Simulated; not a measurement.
# Ga2P2O8, r2SCAN: a self-consistent calculation at fixed positions

Program: an electronic-structure code (development build), plane waves with its own PAW datasets. The cell is a slab in vacuum. It was generated, and needn't be a real material.

## Input

Lengths are in Å, energies in eV and positions fractional. Keys for the starting density, mixing and convergence are left out.

```yaml
crystal:
  lattice:
    - [7.056581, 0.0, 0.0]
    - [0.012221, 5.079842, 0.0]
    - [0.0, 0.0, 20.33451077]
  atoms:
    - { symbol: Ga, position: [0.738896, 0.178002, 0.57858897] }
    - { symbol: Ga, position: [0.246605, 0.817098, 0.42247195] }
    - { symbol: P, position: [0.993538, 0.326109, 0.45711797] }
    - { symbol: P, position: [0.490191, 0.670914, 0.5418625] }
    - { symbol: O, position: [0.028066, 0.635835, 0.44640047] }
    - { symbol: O, position: [0.523542, 0.35817, 0.55432486] }
    - { symbol: O, position: [0.955516, 0.276321, 0.53267091] }
    - { symbol: O, position: [0.457121, 0.718295, 0.46659472] }
    - { symbol: O, position: [0.819691, 0.230834, 0.41800858] }
    - { symbol: O, position: [0.305897, 0.75763, 0.58199142] }
    - { symbol: O, position: [0.17628, 0.164382, 0.43584173] }
    - { symbol: O, position: [0.666664, 0.838149, 0.56584294] }
kpoints:
  mp_grid: { grid: [3, 4, 1], shift: [0.5, 0.5, 0.0] }
magnetization:
  spin_polarized: false
scf:
  occupations: { method: gaussian, width: 0.0123 }
  lower_state_search: "off"
hamiltonian:
  pseudopotentials: { kind: paw }
  xc: r2scan
efield:
  axis: 3
  dipole_correction: true
basis:
  ecutwfc: 500
```

## Result

- Free energy: -13646.5551 eV per cell, -1137.2129 eV per atom (its zero depends on the PAW datasets)
- Energy extrapolated to zero smearing: -13646.5551 eV per cell
- Valence electrons: 84
- k-points at the start of the run: 6
- Spin: not polarised

Electrons near each atom are the smooth valence density's integral over a sphere (radii in Å: Ga 1.40, P 1.39, O 0.95). The spheres may overlap, only waves up to 11 Å⁻¹ are summed, and the values aren't ionic charges.

| Atom | Electrons |
|---|---|
| Ga 1 | 12.61 |
| Ga 2 | 12.61 |
| P 3 | 8.89 |
| P 4 | 8.60 |
| O 5 | 5.82 |
| O 6 | 5.81 |
| O 7 | 5.88 |
| O 8 | 5.92 |
| O 9 | 5.81 |
| O 10 | 5.74 |
| O 11 | 5.89 |
| O 12 | 5.90 |

Long-wave Fourier components of the smooth valence density, as its integral over the cell times exp(-iG·r), in electrons:

| h k l | d, Å | Re | Im |
|---|---|---|---|
| 0 0 1 | 20.334 | -76.4 | 0.10 |
| 0 0 2 | 10.167 | 55.6 | -0.13 |
| 1 0 0 | 7.057 | -0.40 | -0.58 |
| 0 0 3 | 6.778 | -27.3 | 0.02 |
| 1 0 1 | 6.667 | -9.87 | -7.82 |
| 1 0 -1 | 6.667 | 10.6 | 8.98 |
| 1 0 2 | 5.797 | 18.1 | 14.1 |
| 1 0 -2 | 5.797 | -18.6 | -15.2 |
| 0 0 4 | 5.084 | -1.43 | 0.20 |
| 0 1 0 | 5.080 | 3.84 | -0.10 |
| 0 1 1 | 4.928 | 0.51 | 0.18 |
| 0 1 -1 | 4.928 | -6.06 | -0.01 |
| 1 0 3 | 4.888 | -22.8 | -16.9 |
| 1 0 -3 | 4.888 | 22.8 | 17.9 |

This state isn't known to be the ground state.
